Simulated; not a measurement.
# Ag4Hg2S4, r2SCAN: a self-consistent calculation at fixed positions

Program: an electronic-structure code (development build), plane waves with its own PAW datasets. The cell is a slab in vacuum. It was generated, and needn't be a real material.

## Input

Lengths are in Å, energies in eV and positions fractional. Keys for the starting density, mixing and convergence are left out.

```yaml
crystal:
  lattice:
    - [4.069, 0.0, 0.0]
    - [0.1567, 7.942678, 0.0]
    - [0.0, 0.0, 17.954427]
  atoms:
    - { symbol: Ag, position: [0.40814, 0.152383, 0.16439] }
    - { symbol: Ag, position: [0.302455, 0.646301, 0.047878] }
    - { symbol: Ag, position: [0.061292, 0.85695, 0.2228] }
    - { symbol: Ag, position: [0.163644, 0.351037, 0.337814] }
    - { symbol: Hg, position: [0.971028, 0.999757, 0.015205] }
    - { symbol: Hg, position: [0.74417, 0.495623, 0.191714] }
    - { symbol: S, position: [0.073091, 0.364117, 0.099763] }
    - { symbol: S, position: [0.651943, 0.87132, 0.109854] }
    - { symbol: S, position: [0.405649, 0.629462, 0.28885] }
    - { symbol: S, position: [0.824396, 0.129781, 0.269378] }
kpoints:
  mp_grid: { grid: [5, 3, 1], shift: [0.5, 0.5, 0.0] }
magnetization:
  spin_polarized: false
scf:
  occupations: { method: methfessel_paxton, width: 0.01 }
  lower_state_search: "off"
hamiltonian:
  pseudopotentials: { kind: paw }
  xc: r2scan
basis:
  ecutwfc: 500
```

## Result

- Free energy: -61692.2273 eV per cell, -6169.2227 eV per atom (its zero depends on the PAW datasets)
- Energy extrapolated to zero smearing: -61692.2272 eV per cell
- Valence electrons: 140
- k-points at the start of the run: 8
- Spin: not polarised

Electrons near each atom are the smooth valence density's integral over a sphere (radii in Å: Ag 1.40, Hg 1.40, S 1.32). The spheres may overlap, only waves up to 11 Å⁻¹ are summed, and the values aren't ionic charges.

| Atom | Electrons |
|---|---|
| Ag 1 | 18.04 |
| Ag 2 | 17.89 |
| Ag 3 | 17.97 |
| Ag 4 | 17.86 |
| Hg 5 | 18.52 |
| Hg 6 | 18.62 |
| S 7 | 5.33 |
| S 8 | 5.29 |
| S 9 | 5.22 |
| S 10 | 5.20 |

Long-wave Fourier components of the smooth valence density, as its integral over the cell times exp(-iG·r), in electrons:

| h k l | d, Å | Re | Im |
|---|---|---|---|
| 0 0 1 | 17.954 | 54.6 | -95.1 |
| 0 0 2 | 8.977 | -21.8 | -38.9 |
| 0 1 0 | 7.943 | 0.21 | -1.46 |
| 0 1 1 | 7.264 | 7.17 | 22.1 |
| 0 1 -1 | 7.264 | 21.4 | 7.20 |
| 0 0 3 | 5.985 | 4.67 | 1.56 |
| 0 1 2 | 5.949 | 21.8 | 3.75 |
| 0 1 -2 | 5.949 | 0.26 | 19.4 |
| 0 1 3 | 4.780 | -2.72 | 8.13 |
| 0 1 -3 | 4.780 | 1.27 | -2.37 |
| 0 0 4 | 4.489 | 15.1 | -4.01 |
| 1 0 0 | 4.068 | 18.4 | -20.1 |
| 0 2 0 | 3.971 | 12.3 | 1.22 |
| 1 0 1 | 3.968 | -7.31 | -10.8 |

This state isn't known to be the ground state.
